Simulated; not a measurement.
# Ag4S6Ge2, PBE: a self-consistent calculation at fixed positions

Program: an electronic-structure code (development build), plane waves with its own PAW datasets. The cell is a slab in vacuum. It was generated, and needn't be a real material.

## Input

Lengths are in Å, energies in eV and positions fractional. Keys for the starting density, mixing and convergence are left out.

```yaml
crystal:
  lattice:
    - [7.06007, 0.0, 0.0]
    - [3.542701, -6.141616, 0.0]
    - [0.0, 0.0, 14.596535]
  atoms:
    - { symbol: Ag, position: [0.289238, 0.996512, 0.067922] }
    - { symbol: Ag, position: [0.769793, 0.968273, 0.297296] }
    - { symbol: Ag, position: [0.994799, 0.669457, 0.070392] }
    - { symbol: Ag, position: [0.032522, 0.332469, 0.297187] }
    - { symbol: S, position: [0.741978, 0.332419, 0.37796] }
    - { symbol: S, position: [0.365176, 0.647334, 0.15136] }
    - { symbol: S, position: [0.345083, 0.967719, 0.332747] }
    - { symbol: S, position: [0.733617, 0.035273, 0.091122] }
    - { symbol: S, position: [0.050373, 0.681079, 0.323075] }
    - { symbol: S, position: [0.975692, 0.327034, 0.102288] }
    - { symbol: Ge, position: [0.578111, 0.40824, 0.085168] }
    - { symbol: Ge, position: [0.429901, 0.570253, 0.317761] }
kpoints:
  mp_grid: { grid: [3, 3, 1], shift: [0.0, 0.5, 0.0] }
magnetization:
  spin_polarized: false
scf:
  occupations: { method: fermi_dirac }
  lower_state_search: "off"
hamiltonian:
  pseudopotentials: { kind: paw }
  xc: pbe
basis:
  ecutwfc: 420
```

## Result

- Free energy: -44360.1505 eV per cell, -3696.6792 eV per atom (its zero depends on the PAW datasets)
- Energy extrapolated to zero smearing: -44360.0753 eV per cell
- Valence electrons: 140
- k-points at the start of the run: 5
- Spin: not polarised

Electrons near each atom are the smooth valence density's integral over a sphere (radii in Å: Ag 1.40, S 1.32, Ge 1.40). The spheres may overlap, only waves up to 11 Å⁻¹ are summed, and the values aren't ionic charges.

| Atom | Electrons |
|---|---|
| Ag 1 | 17.95 |
| Ag 2 | 18.17 |
| Ag 3 | 17.99 |
| Ag 4 | 18.05 |
| S 5 | 5.31 |
| S 6 | 5.72 |
| S 7 | 5.11 |
| S 8 | 5.28 |
| S 9 | 5.60 |
| S 10 | 5.27 |
| Ge 11 | 13.37 |
| Ge 12 | 12.89 |

Long-wave Fourier components of the smooth valence density, as the integral over the cell of the density times exp(-iG·r), in electrons:

| h k l | d, Å | Re | Im |
|---|---|---|---|
| 0 0 1 | 14.597 | 32.1 | -96.3 |
| 0 0 2 | 7.298 | -12.4 | -9.64 |
| 0 1 0 | 6.142 | -4.60 | 1.96 |
| 1 1 0 | 6.127 | 5.42 | 1.16 |
| 1 0 0 | 6.116 | 12.3 | -0.57 |
| 0 1 1 | 5.661 | 0.91 | 11.7 |
| 0 1 -1 | 5.661 | 3.07 | 2.76 |
| 1 1 1 | 5.649 | 0.24 | -4.67 |
| 1 1 -1 | 5.649 | -4.28 | 3.98 |
| 1 0 1 | 5.641 | 5.36 | -18.3 |
| 1 0 -1 | 5.641 | -0.52 | 0.06 |
| 0 0 3 | 4.865 | 49.3 | -31.2 |
| 0 1 2 | 4.699 | 8.43 | 5.46 |
| 0 1 -2 | 4.699 | -3.83 | 6.30 |

This state isn't known to be the ground state.
